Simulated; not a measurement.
# Ca4Ga4Pt4, RPBE: a self-consistent calculation at fixed positions

Program: an electronic-structure code (development build), plane waves with its own PAW datasets. The cell is strained, with displaced atoms. It was generated, and needn't be a real material.

## Input

Lengths are in Å, energies in eV and positions fractional. Keys for the starting density, mixing and convergence are left out.

```yaml
crystal:
  lattice:
    - [7.056527, -0.072027, -0.035749]
    - [-0.044405, 4.408639, 0.014085]
    - [-0.037795, 0.024153, 7.536721]
  atoms:
    - { symbol: Ca, position: [0.995022, 0.225833, 0.708553] }
    - { symbol: Ca, position: [0.483204, 0.744486, 0.198822] }
    - { symbol: Ca, position: [0.501667, 0.220825, 0.807091] }
    - { symbol: Ca, position: [0.99145, 0.725051, 0.303003] }
    - { symbol: Ga, position: [0.16568, 0.251625, 0.105114] }
    - { symbol: Ga, position: [0.327889, 0.747004, 0.575238] }
    - { symbol: Ga, position: [0.66577, 0.270632, 0.418111] }
    - { symbol: Ga, position: [0.839849, 0.765126, 0.927182] }
    - { symbol: Pt, position: [0.330174, 0.274656, 0.405369] }
    - { symbol: Pt, position: [0.202138, 0.78503, 0.892456] }
    - { symbol: Pt, position: [0.811101, 0.285812, 0.113237] }
    - { symbol: Pt, position: [0.682293, 0.733394, 0.60153] }
kpoints:
  mp_grid: { grid: [3, 4, 3], shift: [0.5, 0.0, 0.5] }
magnetization:
  spin_polarized: false
scf:
  occupations: { method: gaussian, width: 0.0284 }
  lower_state_search: "off"
hamiltonian:
  pseudopotentials: { kind: paw }
  xc: rpbe
basis:
  ecutwfc: 420
```

## Result

- Free energy: -72595.5788 eV per cell, -6049.6316 eV per atom (its zero depends on the PAW datasets)
- Energy extrapolated to zero smearing: -72595.5784 eV per cell
- Valence electrons: 164
- k-points at the start of the run: 19
- Spin: not polarised

Electrons near each atom are the smooth valence density's integral over a sphere (radii in Å: Ca 1.40, Ga 1.40, Pt 1.40). The spheres may overlap, only waves up to 11 Å⁻¹ are summed, and the values aren't ionic charges.

| Atom | Electrons |
|---|---|
| Ca 1 | 8.54 |
| Ca 2 | 8.60 |
| Ca 3 | 8.54 |
| Ca 4 | 8.59 |
| Ga 5 | 12.21 |
| Ga 6 | 12.33 |
| Ga 7 | 12.40 |
| Ga 8 | 12.18 |
| Pt 9 | 17.19 |
| Pt 10 | 17.08 |
| Pt 11 | 17.16 |
| Pt 12 | 17.08 |

Long-wave Fourier components of the smooth valence density, as the integral over the cell of the density times exp(-iG·r), in electrons:

| h k l | d, Å | Re | Im |
|---|---|---|---|
| 0 0 1 | 7.536 | -1.72 | -2.32 |
| 1 0 0 | 7.055 | -2.86 | -0.42 |
| 1 0 -1 | 5.176 | 27.6 | 0.80 |
| 1 0 1 | 5.125 | 29.5 | -0.67 |
| 0 1 0 | 4.408 | -3.38 | 0.31 |
| 0 1 1 | 3.815 | -21.2 | 9.16 |
| 0 1 -1 | 3.795 | 31.8 | -7.79 |
| 1 -1 0 | 3.773 | -0.34 | -5.36 |
| 0 0 2 | 3.768 | 11.7 | -0.67 |
| 1 1 0 | 3.705 | 3.27 | -4.54 |
| 2 0 0 | 3.528 | -28.2 | 5.01 |
| 1 -1 -1 | 3.388 | -8.05 | -2.66 |
| 1 -1 1 | 3.359 | -7.60 | -0.70 |
| 1 0 -2 | 3.338 | -16.8 | 3.06 |

This state isn't known to be the ground state.
